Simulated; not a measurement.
# F2S2Er2, PBE: a self-consistent calculation at fixed positions

Program: an electronic-structure code (development build), plane waves with its own PAW datasets. The cell matches entry 1532174 of the Crystallography Open Database, at 0.988 times its volume per atom.

## Input

Lengths are in Å, energies in eV and positions fractional. Keys for the starting density, mixing and convergence are left out.

```yaml
crystal:
  lattice:
    - [3.73063, 0.0, 0.0]
    - [0.0, 3.73063, 0.0]
    - [0.0, 0.0, 6.785263]
  atoms:
    - { symbol: F, position: [0.75, 0.25, 0.0] }
    - { symbol: F, position: [0.25, 0.75, 0.0] }
    - { symbol: S, position: [0.25, 0.25, 0.6449] }
    - { symbol: S, position: [0.75, 0.75, 0.3551] }
    - { symbol: Er, position: [0.25, 0.25, 0.22864], spin: 3, spin_axis: [0.0, 0.0, 1.0] }
    - { symbol: Er, position: [0.75, 0.75, 0.77136], spin: -3, spin_axis: [0.0, 0.0, 1.0] }
kpoints:
  mp_grid: { grid: [5, 5, 3], shift: [0.0, 0.0, 0.5] }
magnetization:
  noncollinear: true
  spin_orbit: false
scf:
  occupations: { method: fermi_dirac }
hamiltonian:
  pseudopotentials: { kind: paw }
  xc: pbe
basis:
  ecutwfc: 420
```

## Result

- Free energy: -27606.5245 eV per cell, -4601.0874 eV per atom (its zero depends on the PAW datasets)
- Energy extrapolated to zero smearing: -27606.4747 eV per cell
- Valence electrons: 70
- k-points at the start of the run: 75 (the crystal's symmetry wasn't imposed)
- Spin: spinor wavefunctions
- Total spin moment of the cell: about (0.0, 0.0, 0.0) μB

Electrons near each atom are the smooth valence density's integral over a sphere (radii in Å: F 0.96, S 1.32, Er 1.40). The spheres may overlap, only waves up to 11 Å⁻¹ are summed, and the values aren't ionic charges. The spin moments are the program's own, under a smooth weight round each atom that overlaps its neighbours', so an atom can show some of a neighbour's spin and they needn't add up to the total.

| Atom | Electrons | Spin moment (x, y, z), μB |
|---|---|---|
| F 1 | 6.74 | 0.00, 0.00, 0.00 |
| F 2 | 6.74 | 0.00, 0.00, 0.00 |
| S 3 | 5.44 | 0.00, 0.00, -0.02 |
| S 4 | 5.44 | 0.00, 0.00, 0.02 |
| Er 5 | 19.85 | 0.00, 0.00, 2.71 |
| Er 6 | 19.85 | 0.00, 0.00, -2.71 |

Long-wave Fourier components of the smooth valence density, as its integral over the cell times exp(-iG·r), in electrons:

| h k l | d, Å | Re | Im |
|---|---|---|---|
| 0 0 1 | 6.785 | 12.2 | 0.00 |
| 0 1 0 | 3.731 | 0.02 | 0.00 |
| 0 0 2 | 3.393 | -20.0 | 0.00 |
| 0 1 1 | 3.269 | -25.2 | 0.00 |
| 0 1 -1 | 3.269 | 25.2 | 0.00 |
| 1 0 1 | 3.269 | -25.2 | 0.00 |
| 1 0 -1 | 3.269 | 25.2 | 0.00 |
| 1 1 0 | 2.638 | -20.3 | 0.00 |
| 1 -1 0 | 2.638 | 20.3 | 0.00 |
| 0 1 2 | 2.510 | -10.2 | 0.00 |
| 0 1 -2 | 2.510 | 10.2 | 0.00 |
| 1 0 2 | 2.510 | -10.2 | 0.00 |
| 1 0 -2 | 2.510 | 10.2 | 0.00 |
| 1 1 1 | 2.459 | 8.45 | 0.00 |

This state isn't known to be the ground state. An open f shell has many self-consistent states, and a run often ends in a higher one.
